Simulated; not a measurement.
# ScGa3Ni2Ba2Zn2, PBE: a self-consistent calculation at fixed positions

Program: an electronic-structure code (development build), plane waves with its own PAW datasets. The cell is a stack of two films. It was generated, and needn't be a real material.

## Input

Lengths are in Å, energies in eV and positions fractional. Keys for the starting density, mixing and convergence are left out.

```yaml
crystal:
  lattice:
    - [4.437077, -0.011695, 0.017909]
    - [-2.228666, 3.908693, -0.028604]
    - [0.058295, -0.073856, 14.369339]
  atoms:
    - { symbol: Sc, position: [0.494874, 0.294734, 0.135265] }
    - { symbol: Ga, position: [0.81961, 0.967304, 0.030658] }
    - { symbol: Ni, position: [0.166402, 0.657634, 0.085503] }
    - { symbol: Ni, position: [0.73707, 0.920078, 0.202183] }
    - { symbol: Ga, position: [0.532938, 0.729352, 0.332919] }
    - { symbol: Ga, position: [0.861548, 0.388682, 0.692306] }
    - { symbol: Ba, position: [0.195532, 0.028688, 0.877516] }
    - { symbol: Ba, position: [0.241564, 0.063706, 0.531555] }
    - { symbol: Zn, position: [0.538901, 0.709258, 0.70619] }
    - { symbol: Zn, position: [0.876994, 0.382737, 0.364669] }
kpoints:
  mp_grid: { grid: [5, 5, 2], shift: [0.5, 0.0, 0.5] }
magnetization:
  spin_polarized: false
scf:
  occupations: { method: fermi_dirac }
  lower_state_search: "off"
hamiltonian:
  pseudopotentials: { kind: paw }
  xc: pbe
basis:
  ecutwfc: 420
```

## Result

- Free energy: -43702.5066 eV per cell, -4370.2507 eV per atom (its zero depends on the PAW datasets)
- Energy extrapolated to zero smearing: -43702.3672 eV per cell
- Valence electrons: 130
- k-points at the start of the run: 25
- Spin: not polarised

Electrons near each atom are the smooth valence density's integral over a sphere (radii in Å: Sc 1.40, Ga 1.40, Ni 1.38, Ba 1.40, Zn 1.40). The spheres may overlap, only waves up to 11 Å⁻¹ are summed, and the values aren't ionic charges.

| Atom | Electrons |
|---|---|
| Sc 1 | 9.59 |
| Ga 2 | 12.16 |
| Ni 3 | 17.46 |
| Ni 4 | 17.77 |
| Ga 5 | 12.23 |
| Ga 6 | 11.99 |
| Ba 7 | 7.44 |
| Ba 8 | 7.35 |
| Zn 9 | 11.24 |
| Zn 10 | 11.15 |

Long-wave Fourier components of the smooth valence density, as its integral over the cell times exp(-iG·r), in electrons:

| h k l | d, Å | Re | Im |
|---|---|---|---|
| 0 0 1 | 14.368 | 15.8 | -24.7 |
| 0 0 2 | 7.184 | -14.5 | -26.4 |
| 0 0 3 | 4.790 | 16.8 | -26.6 |
| 0 1 0 | 3.903 | 3.87 | 18.3 |
| 1 -1 0 | 3.866 | -7.52 | 22.7 |
| 1 0 0 | 3.849 | -0.72 | 20.2 |
| 0 1 -1 | 3.776 | 2.31 | 18.2 |
| 0 1 1 | 3.757 | 23.7 | 2.79 |
| 1 -1 1 | 3.744 | 18.1 | 3.31 |
| 1 -1 -1 | 3.722 | -12.2 | 2.97 |
| 1 0 1 | 3.720 | 17.4 | -1.02 |
| 1 0 -1 | 3.716 | -3.55 | -9.23 |
| 0 0 4 | 3.592 | -12.2 | 0.56 |
| 0 1 -2 | 3.444 | 0.72 | -5.03 |

This state isn't known to be the ground state.
